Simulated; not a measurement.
# Mg2Ti4O8, PBE +U: a self-consistent calculation at fixed positions

Program: an electronic-structure code (development build), plane waves with its own PAW datasets. The cell is a known structure type with other elements put in, at an estimated volume. It was generated, and needn't be a real material.

## Input

Lengths are in Å, energies in eV and positions fractional. Keys for the starting density, mixing and convergence are left out.

```yaml
crystal:
  lattice:
    - [0.0, 4.27191515, 4.27191515]
    - [4.27191515, 0.0, 4.27191515]
    - [4.27191515, 4.27191515, 0.0]
  atoms:
    - { symbol: Mg, position: [0.0, 0.0, 0.0] }
    - { symbol: Mg, position: [0.25, 0.25, 0.25] }
    - { symbol: Ti, position: [0.625, 0.625, 0.625] }
    - { symbol: Ti, position: [0.125, 0.625, 0.625] }
    - { symbol: Ti, position: [0.625, 0.625, 0.125] }
    - { symbol: Ti, position: [0.625, 0.125, 0.625] }
    - { symbol: O, position: [0.384, 0.384, 0.384] }
    - { symbol: O, position: [0.402, 0.866, 0.866] }
    - { symbol: O, position: [0.384, 0.384, 0.848] }
    - { symbol: O, position: [0.866, 0.402, 0.866] }
    - { symbol: O, position: [0.848, 0.384, 0.384] }
    - { symbol: O, position: [0.866, 0.866, 0.866] }
    - { symbol: O, position: [0.384, 0.848, 0.384] }
    - { symbol: O, position: [0.866, 0.866, 0.402] }
kpoints:
  mp_grid: { grid: [4, 4, 4], shift: [0.0, 0.0, 0.0] }
magnetization:
  spin_polarized: true
scf:
  occupations: { method: methfessel_paxton, width: 0.0269 }
hamiltonian:
  pseudopotentials: { kind: paw }
  xc: pbe
  hubbard:
    projectors: all-electron-ortho-atomic
    sites:
      - { species: Ti, l: d, u_eff: 1.44 }
      - { species: O, l: p, u_eff: 4.28 }
basis:
  ecutwfc: 420
```

## Result

- Free energy: -18388.7172 eV per cell, -1313.4798 eV per atom (its zero depends on the PAW datasets)
- Energy extrapolated to zero smearing: -18388.7172 eV per cell
- Valence electrons: 116
- k-points at the start of the run: 36 (the crystal's symmetry wasn't imposed)
- Spin: collinear
- Total spin moment of the cell: about 4.0 μB

Electrons near each atom are the smooth valence density's integral over a sphere (radii in Å: Mg 1.40, Ti 1.40, O 0.95). The spheres may overlap, only waves up to 11 Å⁻¹ are summed, and the values aren't ionic charges. The spin moments are the program's own, from other spheres that don't overlap.

| Atom | Electrons | Spin moment, μB |
|---|---|---|
| Mg 1 | 9.70 | 0.00 |
| Mg 2 | 9.70 | 0.00 |
| Ti 3 | 11.39 | 0.68 |
| Ti 4 | 11.39 | 0.68 |
| Ti 5 | 11.41 | 0.72 |
| Ti 6 | 11.40 | 0.72 |
| O 7 | 5.83 | 0.01 |
| O 8 | 5.83 | 0.01 |
| O 9 | 5.83 | 0.01 |
| O 10 | 5.83 | 0.00 |
| O 11 | 5.83 | 0.01 |
| O 12 | 5.83 | 0.01 |
| O 13 | 5.83 | 0.00 |
| O 14 | 5.83 | 0.01 |

Long-wave Fourier components of the smooth valence density, as its integral over the cell times exp(-iG·r), in electrons:

| h k l | d, Å | Re | Im |
|---|---|---|---|
| 0 0 1 | 4.933 | -7.70 | 7.70 |
| 0 1 0 | 4.933 | -7.65 | 7.65 |
| 1 0 0 | 4.933 | -7.69 | 7.69 |
| 1 1 1 | 4.933 | -7.69 | -7.69 |
| 0 1 1 | 4.272 | 0.00 | 0.06 |
| 0 1 -1 | 3.021 | 14.7 | 0.00 |
| 1 0 -1 | 3.021 | 14.7 | 0.00 |
| 1 1 2 | 3.021 | 14.7 | 0.00 |
| 1 2 1 | 3.021 | 14.7 | 0.00 |
| 1 -1 0 | 3.021 | 14.7 | 0.00 |
| 2 1 1 | 3.021 | 14.7 | 0.00 |
| 0 1 2 | 2.576 | 15.0 | 15.0 |
| 0 2 1 | 2.576 | 14.9 | 14.9 |
| 1 0 2 | 2.576 | 15.0 | 15.0 |

This state isn't known to be the ground state.
